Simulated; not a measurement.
# Na4Se4AuP2, PBE: a self-consistent calculation at fixed positions

Program: an electronic-structure code (development build), plane waves with its own PAW datasets. The cell is a stack of two films. It was generated, and needn't be a real material.

## Input

Lengths are in Å, energies in eV and positions fractional. Keys for the starting density, mixing and convergence are left out.

```yaml
crystal:
  lattice:
    - [4.151388, -0.02231, 0.004]
    - [2.056373, 3.569784, -0.003625]
    - [0.016298, -0.026461, 16.941543]
  atoms:
    - { symbol: Na, position: [0.902435, 0.801591, 0.151994] }
    - { symbol: Na, position: [0.252087, 0.147929, 0.523821] }
    - { symbol: Se, position: [0.24179, 0.103055, 0.258541] }
    - { symbol: Se, position: [0.605024, 0.441886, 0.628403] }
    - { symbol: Se, position: [0.617859, 0.448844, 0.045947] }
    - { symbol: Se, position: [0.933553, 0.761734, 0.42007] }
    - { symbol: Na, position: [0.56049, 0.482286, 0.338309] }
    - { symbol: Na, position: [0.969195, 0.743967, 0.719403] }
    - { symbol: Au, position: [0.39718, 0.407061, 0.883] }
    - { symbol: P, position: [0.733246, 0.680228, 0.946456] }
    - { symbol: P, position: [0.08422, 0.015434, 0.832801] }
kpoints:
  mp_grid: { grid: [5, 5, 1], shift: [0.5, 0.0, 0.5] }
magnetization:
  spin_polarized: false
scf:
  occupations: { method: fermi_dirac }
  lower_state_search: "off"
hamiltonian:
  pseudopotentials: { kind: paw }
  xc: pbe
basis:
  ecutwfc: 420
```

## Result

- Free energy: -42484.7960 eV per cell, -3862.2542 eV per atom (its zero depends on the PAW datasets)
- Energy extrapolated to zero smearing: -42484.6307 eV per cell
- Valence electrons: 129
- k-points at the start of the run: 13
- Spin: not polarised

Electrons near each atom are the smooth valence density's integral over a sphere (radii in Å: Na 1.40, Se 1.40, Au 1.40, P 1.39). The spheres may overlap, only waves up to 11 Å⁻¹ are summed, and the values aren't ionic charges.

| Atom | Electrons |
|---|---|
| Na 1 | 8.27 |
| Na 2 | 8.29 |
| Se 3 | 14.87 |
| Se 4 | 14.87 |
| Se 5 | 15.18 |
| Se 6 | 14.84 |
| Na 7 | 8.51 |
| Na 8 | 8.44 |
| Au 9 | 18.01 |
| P 10 | 4.65 |
| P 11 | 4.45 |

Long-wave Fourier components of the smooth valence density, as its integral over the cell times exp(-iG·r), in electrons:

| h k l | d, Å | Re | Im |
|---|---|---|---|
| 0 0 1 | 16.942 | 0.27 | -2.90 |
| 0 0 2 | 8.471 | 1.64 | 9.04 |
| 0 0 3 | 5.647 | 7.28 | 8.55 |
| 0 0 4 | 4.235 | -14.4 | 1.15 |
| 1 0 0 | 3.608 | -9.56 | 2.39 |
| 0 1 0 | 3.581 | -22.7 | -1.51 |
| 1 1 0 | 3.575 | 13.6 | 10.5 |
| 1 0 1 | 3.531 | -14.7 | -5.57 |
| 1 0 -1 | 3.527 | -11.2 | 10.3 |
| 0 1 -1 | 3.506 | -15.0 | 10.2 |
| 0 1 1 | 3.501 | -7.69 | -21.6 |
| 1 1 1 | 3.498 | -2.35 | 14.7 |
| 1 1 -1 | 3.498 | 22.3 | -7.68 |
| 0 0 5 | 3.388 | -7.77 | -23.1 |

This state isn't known to be the ground state.
